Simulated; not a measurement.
# Sc2Hg4, PBE: a self-consistent calculation at fixed positions

Program: an electronic-structure code (development build), plane waves with its own PAW datasets. The cell is a known structure type with other elements put in, then strained and with its atoms displaced. It was generated, and needn't be a real material.

## Input

Lengths are in Å, energies in eV and positions fractional. Keys for the starting density, mixing and convergence are left out.

```yaml
crystal:
  lattice:
    - [0.074221, 4.189515, 4.362946]
    - [4.059371, 0.132642, 4.304525]
    - [4.236995, 4.308718, -0.044982]
  atoms:
    - { symbol: Sc, position: [0.996837, 0.98621, 0.991579] }
    - { symbol: Sc, position: [0.270775, 0.229577, 0.271191] }
    - { symbol: Hg, position: [0.628662, 0.609705, 0.656966] }
    - { symbol: Hg, position: [0.088831, 0.655309, 0.622788] }
    - { symbol: Hg, position: [0.628468, 0.625821, 0.146158] }
    - { symbol: Hg, position: [0.62174, 0.136976, 0.637359] }
kpoints:
  mp_grid: { grid: [4, 4, 4], shift: [0.0, 0.0, 0.0] }
magnetization:
  spin_polarized: false
scf:
  occupations: { method: fermi_dirac, width: 0.0193 }
  lower_state_search: "off"
hamiltonian:
  pseudopotentials: { kind: paw }
  xc: pbe
basis:
  ecutwfc: 420
```

## Result

- Free energy: -59525.3165 eV per cell, -9920.8861 eV per atom (its zero depends on the PAW datasets)
- Energy extrapolated to zero smearing: -59525.3084 eV per cell
- Valence electrons: 102
- k-points at the start of the run: 36
- Spin: not polarised

Electrons near each atom are the smooth valence density's integral over a sphere (radii in Å: Sc 1.40, Hg 1.40). The spheres may overlap, only waves up to 11 Å⁻¹ are summed, and the values aren't ionic charges.

| Atom | Electrons |
|---|---|
| Sc 1 | 9.24 |
| Sc 2 | 9.23 |
| Hg 3 | 18.60 |
| Hg 4 | 18.63 |
| Hg 5 | 18.58 |
| Hg 6 | 18.63 |

Long-wave Fourier components of the smooth valence density, as its integral over the cell times exp(-iG·r), in electrons:

| h k l | d, Å | Re | Im |
|---|---|---|---|
| 0 0 1 | 5.000 | -14.4 | 16.9 |
| 1 1 1 | 4.930 | -15.0 | -12.1 |
| 1 0 0 | 4.805 | -13.3 | 18.2 |
| 0 1 0 | 4.718 | -13.2 | 15.5 |
| 1 1 0 | 4.355 | 0.97 | 0.89 |
| 1 0 1 | 4.177 | -5.37 | 2.46 |
| 0 1 1 | 4.104 | 0.08 | 1.13 |
| 1 0 -1 | 3.024 | 12.5 | -0.79 |
| 2 1 1 | 3.021 | 12.5 | -5.76 |
| 1 1 2 | 3.021 | 13.0 | 5.58 |
| 0 1 -1 | 3.008 | 11.5 | 1.32 |
| 1 2 1 | 2.951 | 12.0 | 0.66 |
| 1 -1 0 | 2.843 | 12.6 | -9.53 |
| 1 1 -1 | 2.632 | 21.2 | -22.0 |

This state isn't known to be the ground state.
